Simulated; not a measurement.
# Mn2CoAl, PBE: a self-consistent calculation at fixed positions

Program: an electronic-structure code (development build), plane waves with its own PAW datasets. The cell is a known structure type with other elements put in, at an estimated volume, with no exact symmetry. It was generated, and needn't be a real material.

## Input

Lengths are in Å, energies in eV and positions fractional. Keys for the starting density, mixing and convergence are left out.

```yaml
crystal:
  lattice:
    - [-0.06314451, 2.92177743, 3.09249564]
    - [2.99770188, 0.1005328, 3.11642871]
    - [3.07037504, 2.95578486, 0.00582105]
  atoms:
    - { symbol: Mn, position: [0.999774073, 0.993434434, 0.996177043], spin: 3.31, spin_axis: [0.0, 0.0, 1.0] }
    - { symbol: Co, position: [0.252975415, 0.259559863, 0.249017717], spin: 2.21, spin_axis: [0.86603, 0.0, 0.5] }
    - { symbol: Mn, position: [0.530495137, 0.482573629, 0.495513555], spin: 3.31, spin_axis: [0.86603, 0.0, -0.5] }
    - { symbol: Al, position: [0.74577909, 0.756396128, 0.757682456] }
kpoints:
  mp_grid: { grid: [5, 5, 5], shift: [0.0, 0.0, 0.5] }
magnetization:
  noncollinear: true
  spin_orbit: false
scf:
  occupations: { method: gaussian, width: 0.2992 }
hamiltonian:
  pseudopotentials: { kind: paw }
  xc: pbe
basis:
  ecutwfc: 420
```

## Result

The moments were held by a constraint that the input above leaves out: spin_locking {"lock_directions": true}.

- Free energy: -13461.4922 eV per cell, -3365.3730 eV per atom (its zero depends on the PAW datasets)
- Energy extrapolated to zero smearing: -13461.4226 eV per cell
- Valence electrons: 50
- k-points at the start of the run: 63
- Spin: spinor wavefunctions
- Total spin moment of the cell: about (3.9, 0.0, 2.2) μB

Electrons near each atom are the smooth valence density's integral over a sphere (radii in Å: Mn 1.40, Co 1.39, Al 1.40). The spheres may overlap, only waves up to 11 Å⁻¹ are summed, and the values aren't ionic charges. The spin moments are the program's own, under a smooth weight round each atom that overlaps its neighbours', so an atom can show some of a neighbour's spin and they needn't add up to the total.

| Atom | Electrons | Spin moment (x, y, z), μB |
|---|---|---|
| Mn 1 | 14.48 | -0.01, 0.00, 2.88 |
| Co 2 | 16.64 | 1.24, 0.00, 0.71 |
| Mn 3 | 14.49 | 2.49, 0.00, -1.45 |
| Al 4 | 2.35 | 0.00, 0.00, 0.00 |

Long-wave Fourier components of the smooth valence density, as the integral over the cell of the density times exp(-iG·r), in electrons:

| h k l | d, Å | Re | Im |
|---|---|---|---|
| 0 0 1 | 3.518 | 0.13 | -12.7 |
| 1 1 1 | 3.499 | 0.92 | 14.0 |
| 1 0 0 | 3.480 | -0.07 | -10.4 |
| 0 1 0 | 3.425 | -0.71 | -13.3 |
| 1 1 0 | 3.102 | 7.79 | 0.61 |
| 0 1 1 | 3.065 | 7.65 | 2.90 |
| 1 0 1 | 2.888 | 7.36 | -1.24 |
| 1 0 -1 | 2.199 | 26.4 | -2.23 |
| 1 2 1 | 2.162 | 26.0 | -0.02 |
| 1 1 2 | 2.127 | 25.7 | -0.14 |
| 2 1 1 | 2.122 | 25.4 | -2.29 |
| 0 1 -1 | 2.105 | 25.5 | 0.11 |
| 1 -1 0 | 2.077 | 24.8 | -2.20 |
| 1 1 -1 | 1.864 | -0.71 | -8.15 |
